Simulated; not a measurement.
# Ba2Ga4H2, PBE: a self-consistent calculation at fixed positions

Program: an electronic-structure code (development build), plane waves with its own PAW datasets. The cell is a slab in vacuum. It was generated, and needn't be a real material.

## Input

Lengths are in Å, energies in eV and positions fractional. Keys for the starting density, mixing and convergence are left out.

```yaml
crystal:
  lattice:
    - [6.818404, 0.0, 0.0]
    - [1.447969, -3.985796, 0.0]
    - [0.0, 0.0, 22.43648195]
  atoms:
    - { symbol: Ba, position: [0.005526, 0.050548, 0.37884727] }
    - { symbol: Ba, position: [0.402605, 0.351436, 0.5140572] }
    - { symbol: Ga, position: [0.89183, 0.611172, 0.48120924] }
    - { symbol: Ga, position: [0.232231, 0.941445, 0.62115273] }
    - { symbol: H, position: [0.06605, 0.521074, 0.43795993] }
    - { symbol: H, position: [0.435637, 0.847693, 0.57289147] }
    - { symbol: Ga, position: [0.558406, 0.772272, 0.40349968] }
    - { symbol: Ga, position: [0.917684, 0.105466, 0.54569252] }
kpoints:
  mp_grid: { grid: [3, 5, 1], shift: [0.0, 0.0, 0.0] }
magnetization:
  spin_polarized: false
scf:
  occupations: { method: fermi_dirac }
  lower_state_search: "off"
hamiltonian:
  pseudopotentials: { kind: paw }
  xc: pbe
efield:
  axis: 3
  dipole_correction: true
basis:
  ecutwfc: 420
```

## Result

- Free energy: -27061.8406 eV per cell, -3382.7301 eV per atom (its zero depends on the PAW datasets)
- Energy extrapolated to zero smearing: -27061.7015 eV per cell
- Valence electrons: 74
- k-points at the start of the run: 8
- Spin: not polarised

Electrons near each atom are the smooth valence density's integral over a sphere (radii in Å: Ba 1.40, Ga 1.40, H 0.66). The spheres may overlap, only waves up to 11 Å⁻¹ are summed, and the values aren't ionic charges.

| Atom | Electrons |
|---|---|
| Ba 1 | 7.39 |
| Ba 2 | 7.39 |
| Ga 3 | 12.35 |
| Ga 4 | 11.83 |
| H 5 | 0.75 |
| H 6 | 0.69 |
| Ga 7 | 11.74 |
| Ga 8 | 11.93 |

Long-wave Fourier components of the smooth valence density, as the integral over the cell of the density times exp(-iG·r), in electrons:

| h k l | d, Å | Re | Im |
|---|---|---|---|
| 0 0 1 | 22.436 | -63.7 | -2.08 |
| 0 0 2 | 11.218 | 38.6 | 2.79 |
| 0 0 3 | 7.479 | -11.5 | -1.78 |
| 1 0 0 | 6.409 | 10.9 | 0.59 |
| 1 0 1 | 6.162 | -0.20 | -0.08 |
| 1 0 -1 | 6.162 | -20.0 | -5.76 |
| 0 0 4 | 5.609 | -5.78 | -0.35 |
| 1 0 2 | 5.565 | -5.96 | 2.62 |
| 1 0 -2 | 5.565 | 22.6 | 13.9 |
| 1 0 3 | 4.866 | 3.82 | -5.12 |
| 1 0 -3 | 4.866 | -18.5 | -20.3 |
| 0 0 5 | 4.487 | 9.07 | 2.88 |
| 1 0 4 | 4.221 | 5.09 | 5.45 |
| 1 0 -4 | 4.221 | 10.7 | 20.4 |

This state isn't known to be the ground state.
